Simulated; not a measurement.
# Bi2K2S4, a composed functional: a self-consistent calculation at fixed positions

Program: an electronic-structure code (development build), plane waves with its own PAW datasets. The cell is strained, with displaced atoms. It was generated, and needn't be a real material.

## Input

Lengths are in Å, energies in eV and positions fractional. Keys for the starting density, mixing and convergence are left out.

```yaml
crystal:
  lattice:
    - [6.121117, 3.537685, 0.000208]
    - [-2.043697, 3.543443, -0.000551]
    - [2.041049, 1.178485, 7.289568]
  atoms:
    - { symbol: Bi, position: [0.957228, 0.016933, 0.032275] }
    - { symbol: Bi, position: [0.543029, 0.475132, 0.019953] }
    - { symbol: K, position: [0.989466, 0.480252, 0.540632] }
    - { symbol: K, position: [0.530341, 0.973898, 0.495265] }
    - { symbol: S, position: [0.2983, 0.017664, 0.183059] }
    - { symbol: S, position: [0.754221, 0.512265, 0.196259] }
    - { symbol: S, position: [0.193116, 0.496946, 0.759101] }
    - { symbol: S, position: [0.749598, 0.984126, 0.746991] }
kpoints:
  mp_grid: { grid: [3, 5, 3], shift: [0.5, 0.0, 0.0] }
magnetization:
  spin_polarized: false
scf:
  occupations: { method: fermi_dirac, width: 0.0183 }
  lower_state_search: "off"
hamiltonian:
  pseudopotentials: { kind: paw }
  xc: { exchange: r2scan, correlation: pbe }
basis:
  ecutwfc: 500
```

## Result

- Free energy: -31531.3767 eV per cell, -3941.4221 eV per atom (its zero depends on the PAW datasets)
- Energy extrapolated to zero smearing: -31531.3767 eV per cell
- Valence electrons: 72
- k-points at the start of the run: 23
- Spin: not polarised

Electrons near each atom are the smooth valence density's integral over a sphere (radii in Å: Bi 1.40, K 1.40, S 1.32). The spheres may overlap, only waves up to 11 Å⁻¹ are summed, and the values aren't ionic charges.

| Atom | Electrons |
|---|---|
| Bi 1 | 12.60 |
| Bi 2 | 12.78 |
| K 3 | 8.01 |
| K 4 | 7.88 |
| S 5 | 5.32 |
| S 6 | 5.67 |
| S 7 | 5.27 |
| S 8 | 5.34 |

Long-wave Fourier components of the smooth valence density, as the integral over the cell of the density times exp(-iG·r), in electrons:

| h k l | d, Å | Re | Im |
|---|---|---|---|
| 0 0 1 | 7.290 | 14.4 | -1.41 |
| 1 0 0 | 6.727 | 0.54 | 9.09 |
| 1 0 1 | 5.937 | 0.41 | 8.06 |
| 1 0 -1 | 4.325 | -1.33 | -0.30 |
| 0 1 0 | 4.091 | -0.03 | -2.23 |
| 1 0 2 | 3.720 | 0.35 | 1.65 |
| 0 0 2 | 3.645 | 16.3 | -13.0 |
| 0 1 -1 | 3.568 | 0.33 | -0.39 |
| 0 1 1 | 3.567 | -0.78 | -4.91 |
| 1 1 0 | 3.497 | 3.18 | -0.47 |
| 1 -1 0 | 3.494 | 4.22 | 1.77 |
| 2 0 1 | 3.490 | 6.35 | 0.62 |
| 1 1 1 | 3.369 | 15.8 | -4.90 |
| 1 -1 1 | 3.368 | 14.3 | -9.12 |

This state isn't known to be the ground state.
